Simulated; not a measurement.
# O6Ti2Hg2, PBE: a self-consistent calculation at fixed positions

Program: an electronic-structure code (development build), plane waves with its own PAW datasets. The cell is strained, with displaced atoms. It was generated, and needn't be a real material.

## Input

Lengths are in Å, energies in eV and positions fractional. Keys for the starting density, mixing and convergence are left out.

```yaml
crystal:
  lattice:
    - [2.678013, 4.825148, -0.019543]
    - [-2.526251, 4.737528, -0.037162]
    - [-2.561982, 1.522361, 4.470711]
  atoms:
    - { symbol: O, position: [0.659195, 0.08335, 0.720423] }
    - { symbol: O, position: [0.280863, 0.893639, 0.777435] }
    - { symbol: O, position: [0.819476, 0.512393, 0.759684] }
    - { symbol: O, position: [0.738201, 0.081103, 0.245123] }
    - { symbol: O, position: [0.354304, 0.924615, 0.258023] }
    - { symbol: O, position: [0.174307, 0.476675, 0.258035] }
    - { symbol: Ti, position: [0.002388, 0.005784, 0.007475] }
    - { symbol: Ti, position: [0.481569, 0.005219, 0.483959] }
    - { symbol: Hg, position: [0.237614, 0.522828, 0.75699] }
    - { symbol: Hg, position: [0.77043, 0.501643, 0.253645] }
kpoints:
  mp_grid: { grid: [4, 5, 4], shift: [0.0, 0.5, 0.0] }
magnetization:
  spin_polarized: false
scf:
  occupations: { method: fermi_dirac }
  lower_state_search: "off"
hamiltonian:
  pseudopotentials: { kind: paw }
  xc: pbe
basis:
  ecutwfc: 420
```

## Result

- Free energy: -36032.9302 eV per cell, -3603.2930 eV per atom (its zero depends on the PAW datasets)
- Energy extrapolated to zero smearing: -36032.9302 eV per cell
- Valence electrons: 100
- k-points at the start of the run: 42
- Spin: not polarised

Electrons near each atom are the smooth valence density's integral over a sphere (radii in Å: O 0.95, Ti 1.40, Hg 1.40). The spheres may overlap, only waves up to 11 Å⁻¹ are summed, and the values aren't ionic charges.

| Atom | Electrons |
|---|---|
| O 1 | 5.64 |
| O 2 | 5.71 |
| O 3 | 5.70 |
| O 4 | 5.69 |
| O 5 | 5.79 |
| O 6 | 5.76 |
| Ti 7 | 11.52 |
| Ti 8 | 12.87 |
| Hg 9 | 18.48 |
| Hg 10 | 18.52 |

Long-wave Fourier components of the smooth valence density, as its integral over the cell times exp(-iG·r), in electrons:

| h k l | d, Å | Re | Im |
|---|---|---|---|
| 1 1 0 | 4.521 | -3.44 | -1.20 |
| 0 0 1 | 4.489 | 0.20 | -1.45 |
| 1 0 0 | 4.382 | 0.40 | -0.77 |
| 0 1 1 | 4.259 | -4.67 | -0.92 |
| 1 1 1 | 3.875 | -4.36 | 4.21 |
| 1 0 -1 | 3.816 | -4.53 | -0.23 |
| 0 1 0 | 3.766 | -5.11 | 1.70 |
| 1 1 -1 | 2.768 | 30.7 | -4.35 |
| 2 1 0 | 2.757 | 26.2 | -0.68 |
| 1 0 1 | 2.724 | 30.2 | -1.24 |
| 0 1 2 | 2.682 | 27.7 | -3.98 |
| 1 2 1 | 2.678 | 25.5 | -4.53 |
| 1 -1 -1 | 2.601 | 24.5 | 2.35 |
| 2 1 -1 | 2.357 | -10.6 | -1.13 |

This state isn't known to be the ground state.
